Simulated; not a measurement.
# Ba2Zn2P2F2, r2SCAN0: a self-consistent calculation at fixed positions

Program: an electronic-structure code (development build), plane waves with its own PAW datasets. The cell matches entry 7203812 of the Crystallography Open Database, at 0.985 times its volume per atom.

## Input

Lengths are in Å, energies in eV and positions fractional. Keys for the starting density, mixing and convergence are left out.

```yaml
crystal:
  lattice:
    - [4.135907, 0.0, 0.0]
    - [0.0, 4.135907, 0.0]
    - [0.0, 0.0, 9.410937]
  atoms:
    - { symbol: Ba, position: [0.25, 0.25, 0.33177] }
    - { symbol: Ba, position: [0.75, 0.75, 0.66823] }
    - { symbol: Zn, position: [0.25, 0.75, 0.0] }
    - { symbol: Zn, position: [0.75, 0.25, 0.0] }
    - { symbol: P, position: [0.75, 0.75, 0.1491] }
    - { symbol: P, position: [0.25, 0.25, 0.8509] }
    - { symbol: F, position: [0.25, 0.75, 0.5] }
    - { symbol: F, position: [0.75, 0.25, 0.5] }
kpoints:
  mp_grid: { grid: [3, 3, 1], shift: [0, 0, 0] }
magnetization:
  spin_polarized: false
scf:
  occupations: { method: cold, width: 0.1206 }
hamiltonian:
  pseudopotentials: { kind: paw }
  xc: r2scan0
basis:
  ecutwfc: 500
```

## Result

The hybrid ran on the mesh above. Its free energy and density were then corrected to a 4×4×2 mesh, by adding the change that an r2SCAN run showed between the two meshes.

- Free energy: -21725.5292 eV per cell, -2715.6911 eV per atom (its zero depends on the PAW datasets)
- Valence electrons: 68
- k-points at the start of the run: 3
- Spin: not polarised

Electrons near each atom are the smooth valence density's integral over a sphere (radii in Å: Ba 1.40, Zn 1.40, P 1.39, F 0.96). The spheres may overlap, only waves up to 11 Å⁻¹ are summed, and the values aren't ionic charges.

| Atom | Electrons |
|---|---|
| Ba 1 | 7.36 |
| Ba 2 | 7.36 |
| Zn 3 | 11.31 |
| Zn 4 | 11.31 |
| P 5 | 4.63 |
| P 6 | 4.63 |
| F 7 | 6.77 |
| F 8 | 6.77 |

Long-wave Fourier components of the smooth valence density, as its integral over the cell times exp(-iG·r), in electrons:

| h k l | d, Å | Re | Im |
|---|---|---|---|
| 0 0 1 | 9.411 | 6.01 | 0.00 |
| 0 0 2 | 4.705 | 24.8 | 0.00 |
| 0 1 1 | 3.786 | -3.96 | 0.00 |
| 0 1 -1 | 3.786 | 3.96 | 0.00 |
| 1 0 1 | 3.786 | -3.96 | 0.00 |
| 1 0 -1 | 3.786 | 3.96 | 0.00 |
| 0 0 3 | 3.137 | 9.48 | 0.00 |
| 0 1 2 | 3.107 | 10.0 | 0.00 |
| 0 1 -2 | 3.107 | -10.0 | 0.00 |
| 1 0 2 | 3.107 | 10.0 | 0.00 |
| 1 0 -2 | 3.107 | -10.0 | 0.00 |
| 1 1 0 | 2.925 | 17.6 | 0.00 |
| 1 -1 0 | 2.925 | -17.6 | 0.00 |
| 1 1 1 | 2.793 | 6.67 | 0.00 |

This state isn't known to be the ground state.
